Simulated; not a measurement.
# Sc2Mn4, r2SCAN: a self-consistent calculation at fixed positions

Program: an electronic-structure code (development build), plane waves with its own PAW datasets. The cell is a known structure type with other elements put in, at an estimated volume. It was generated, and needn't be a real material.

## Input

Lengths are in Å, energies in eV and positions fractional. Keys for the starting density, mixing and convergence are left out.

```yaml
crystal:
  lattice:
    - [0.0, 3.570826, 3.570826]
    - [3.570826, 0.0, 3.570826]
    - [3.570826, 3.570826, 0.0]
  atoms:
    - { symbol: Sc, position: [0.0, 0.0, 0.0] }
    - { symbol: Sc, position: [0.25, 0.25, 0.25] }
    - { symbol: Mn, position: [0.625, 0.625, 0.625] }
    - { symbol: Mn, position: [0.125, 0.625, 0.625] }
    - { symbol: Mn, position: [0.625, 0.625, 0.125] }
    - { symbol: Mn, position: [0.625, 0.125, 0.625] }
kpoints:
  mp_grid: { grid: [5, 5, 5], shift: [0.0, 0.0, 0.0] }
magnetization:
  spin_polarized: false
scf:
  occupations: { method: cold, width: 0.0919 }
  lower_state_search: "off"
hamiltonian:
  pseudopotentials: { kind: paw }
  xc: r2scan
basis:
  ecutwfc: 500
```

## Result

- Free energy: -19895.4400 eV per cell, -3315.9067 eV per atom (its zero depends on the PAW datasets)
- Energy extrapolated to zero smearing: -19895.4306 eV per cell
- Valence electrons: 82
- k-points at the start of the run: 10
- Spin: not polarised

Electrons near each atom are the smooth valence density's integral over a sphere (radii in Å: Sc 1.40, Mn 1.40). The spheres may overlap, only waves up to 11 Å⁻¹ are summed, and the values aren't ionic charges.

| Atom | Electrons |
|---|---|
| Sc 1 | 9.59 |
| Sc 2 | 9.59 |
| Mn 3 | 14.74 |
| Mn 4 | 14.74 |
| Mn 5 | 14.74 |
| Mn 6 | 14.74 |

Long-wave Fourier components of the smooth valence density, as the integral over the cell of the density times exp(-iG·r), in electrons:

| h k l | d, Å | Re | Im |
|---|---|---|---|
| 0 1 0 | 4.123 | -9.33 | 9.33 |
| 1 0 0 | 4.123 | -9.33 | 9.33 |
| 0 0 1 | 4.123 | -9.33 | 9.33 |
| 1 1 1 | 4.123 | -9.33 | -9.33 |
| 1 -1 0 | 2.525 | 10.6 | 0.00 |
| 0 1 -1 | 2.525 | 10.6 | 0.00 |
| 1 0 -1 | 2.525 | 10.6 | 0.00 |
| 1 2 1 | 2.525 | 10.6 | 0.00 |
| 2 1 1 | 2.525 | 10.6 | 0.00 |
| 1 1 2 | 2.525 | 10.6 | 0.00 |
| 1 -1 1 | 2.153 | 15.8 | -15.8 |
| 1 -1 -1 | 2.153 | 15.8 | 15.8 |
| 0 2 1 | 2.153 | 15.8 | 15.8 |
| 1 1 -1 | 2.153 | 15.8 | -15.8 |

This state isn't known to be the ground state. Spin polarisation was switched off, and a magnetic state may lie much lower.
